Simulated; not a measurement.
# Ag2Cl2N2H6, PBE: a self-consistent calculation at fixed positions

Program: an electronic-structure code (development build), plane waves with its own PAW datasets. The cell is a known structure type with other elements put in, then strained and with its atoms displaced. It was generated, and needn't be a real material.

## Input

Lengths are in Å, energies in eV and positions fractional. Keys for the starting density, mixing and convergence are left out.

```yaml
crystal:
  lattice:
    - [4.164872, 0.072576, -0.102064]
    - [0.101652, 5.724225, -0.071438]
    - [-1.045225, -0.09685, 6.428078]
  atoms:
    - { symbol: Ag, position: [0.6755, 0.246759, 0.013969] }
    - { symbol: Ag, position: [0.318427, 0.741365, 0.963833] }
    - { symbol: Cl, position: [0.062079, 0.245585, 0.769718] }
    - { symbol: Cl, position: [0.97876, 0.74227, 0.234566] }
    - { symbol: "N", position: [0.482055, 0.254133, 0.30707] }
    - { symbol: "N", position: [0.535418, 0.738679, 0.67961] }
    - { symbol: H, position: [0.636635, 0.261864, 0.424614] }
    - { symbol: H, position: [0.363417, 0.749743, 0.557978] }
    - { symbol: H, position: [0.343629, 0.394506, 0.311213] }
    - { symbol: H, position: [0.660939, 0.896351, 0.687745] }
    - { symbol: H, position: [0.67157, 0.604621, 0.6925] }
    - { symbol: H, position: [0.326877, 0.114984, 0.315447] }
kpoints:
  mp_grid: { grid: [5, 3, 3], shift: [0.0, 0.5, 0.5] }
magnetization:
  spin_polarized: false
scf:
  occupations: { method: cold, width: 0.0141 }
  lower_state_search: "off"
hamiltonian:
  pseudopotentials: { kind: paw }
  xc: pbe
basis:
  ecutwfc: 420
```

## Result

- Free energy: -18207.4080 eV per cell, -1517.2840 eV per atom (its zero depends on the PAW datasets)
- Energy extrapolated to zero smearing: -18207.4080 eV per cell
- Valence electrons: 68
- k-points at the start of the run: 23
- Spin: not polarised

Electrons near each atom are the smooth valence density's integral over a sphere (radii in Å: Ag 1.40, Cl 1.28, N 1.02, H 0.66). The spheres may overlap, only waves up to 11 Å⁻¹ are summed, and the values aren't ionic charges.

| Atom | Electrons |
|---|---|
| Ag 1 | 17.99 |
| Ag 2 | 17.99 |
| Cl 3 | 6.21 |
| Cl 4 | 6.20 |
| N 5 | 5.61 |
| N 6 | 5.58 |
| H 7 | 1.20 |
| H 8 | 1.05 |
| H 9 | 1.05 |
| H 10 | 0.89 |
| H 11 | 1.12 |
| H 12 | 0.89 |

Long-wave Fourier components of the smooth valence density, as its integral over the cell times exp(-iG·r), in electrons:

| h k l | d, Å | Re | Im |
|---|---|---|---|
| 0 0 1 | 6.399 | 28.8 | 2.09 |
| 0 1 0 | 5.720 | -1.23 | -0.07 |
| 0 1 -1 | 4.316 | 4.44 | -0.87 |
| 0 1 1 | 4.215 | -5.08 | -0.76 |
| 1 0 0 | 4.093 | -14.1 | -1.01 |
| 1 0 -1 | 3.778 | -10.7 | 0.55 |
| 1 1 0 | 3.378 | 21.3 | 1.61 |
| 1 -1 0 | 3.282 | -20.0 | -0.07 |
| 1 1 -1 | 3.216 | 6.69 | 0.89 |
| 0 0 2 | 3.200 | 11.5 | 3.41 |
| 1 0 1 | 3.192 | -3.43 | -0.99 |
| 1 -1 -1 | 3.093 | -6.67 | 0.13 |
| 0 2 0 | 2.860 | -38.2 | -2.54 |
| 0 1 -2 | 2.821 | -0.48 | -0.41 |

This state isn't known to be the ground state.
